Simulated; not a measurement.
# Cl6Ti2Ba2, r2SCAN: a self-consistent calculation at fixed positions

Program: an electronic-structure code (development build), plane waves with its own PAW datasets. The cell is a known structure type with other elements put in, at an estimated volume. It was generated, and needn't be a real material.

## Input

Lengths are in Å, energies in eV and positions fractional. Keys for the starting density, mixing and convergence are left out.

```yaml
crystal:
  lattice:
    - [3.47313777, 6.01564728, 0.0]
    - [-3.47313777, 6.01564728, 0.0]
    - [0.0, 0.0, 5.84742251]
  atoms:
    - { symbol: Cl, position: [0.2964, 0.8518, 0.5] }
    - { symbol: Cl, position: [0.8518, 0.8518, 0.5] }
    - { symbol: Cl, position: [0.8518, 0.2964, 0.5] }
    - { symbol: Ti, position: [0.0, 0.0, 0.25594] }
    - { symbol: Ti, position: [0.0, 0.0, 0.74406] }
    - { symbol: Ba, position: [0.3333, 0.3334, 0.5] }
    - { symbol: Ba, position: [0.6667, 0.6666, 0.0] }
    - { symbol: Cl, position: [0.7036, 0.1482, 0.0] }
    - { symbol: Cl, position: [0.1482, 0.1482, 0.0] }
    - { symbol: Cl, position: [0.1482, 0.7036, 0.0] }
kpoints:
  mp_grid: { grid: [3, 3, 3], shift: [0.0, 0.0, 0.5] }
magnetization:
  spin_polarized: false
scf:
  occupations: { method: fermi_dirac }
  lower_state_search: "off"
hamiltonian:
  pseudopotentials: { kind: paw }
  xc: r2scan
basis:
  ecutwfc: 500
```

## Result

- Free energy: -23454.6072 eV per cell, -2345.4607 eV per atom (its zero depends on the PAW datasets)
- Energy extrapolated to zero smearing: -23454.3841 eV per cell
- Valence electrons: 86
- k-points at the start of the run: 8
- Spin: not polarised

Electrons near each atom are the smooth valence density's integral over a sphere (radii in Å: Cl 1.28, Ti 1.40, Ba 1.40). The spheres may overlap, only waves up to 11 Å⁻¹ are summed, and the values aren't ionic charges.

| Atom | Electrons |
|---|---|
| Cl 1 | 6.44 |
| Cl 2 | 6.44 |
| Cl 3 | 6.44 |
| Ti 4 | 11.69 |
| Ti 5 | 11.69 |
| Ba 6 | 7.31 |
| Ba 7 | 7.31 |
| Cl 8 | 6.41 |
| Cl 9 | 6.41 |
| Cl 10 | 6.41 |

Long-wave Fourier components of the smooth valence density, as its integral over the cell times exp(-iG·r), in electrons:

| h k l | d, Å | Re | Im |
|---|---|---|---|
| 0 1 0 | 6.016 | 24.4 | 0.00 |
| 1 0 0 | 6.016 | 24.4 | 0.00 |
| 1 1 0 | 6.016 | 24.4 | 0.00 |
| 0 0 1 | 5.847 | -0.81 | 0.00 |
| 0 1 1 | 4.193 | -0.70 | 2.88 |
| 0 1 -1 | 4.193 | -0.70 | 2.88 |
| 1 0 1 | 4.193 | -0.70 | 2.88 |
| 1 0 -1 | 4.193 | -0.70 | 2.88 |
| 1 1 1 | 4.193 | -0.70 | -2.88 |
| 1 1 -1 | 4.193 | -0.70 | -2.88 |
| 1 2 0 | 3.473 | 17.5 | 0.00 |
| 1 -1 0 | 3.473 | 17.5 | 0.00 |
| 2 1 0 | 3.473 | 17.5 | 0.00 |
| 0 2 0 | 3.008 | 1.51 | 0.00 |

This state isn't known to be the ground state.
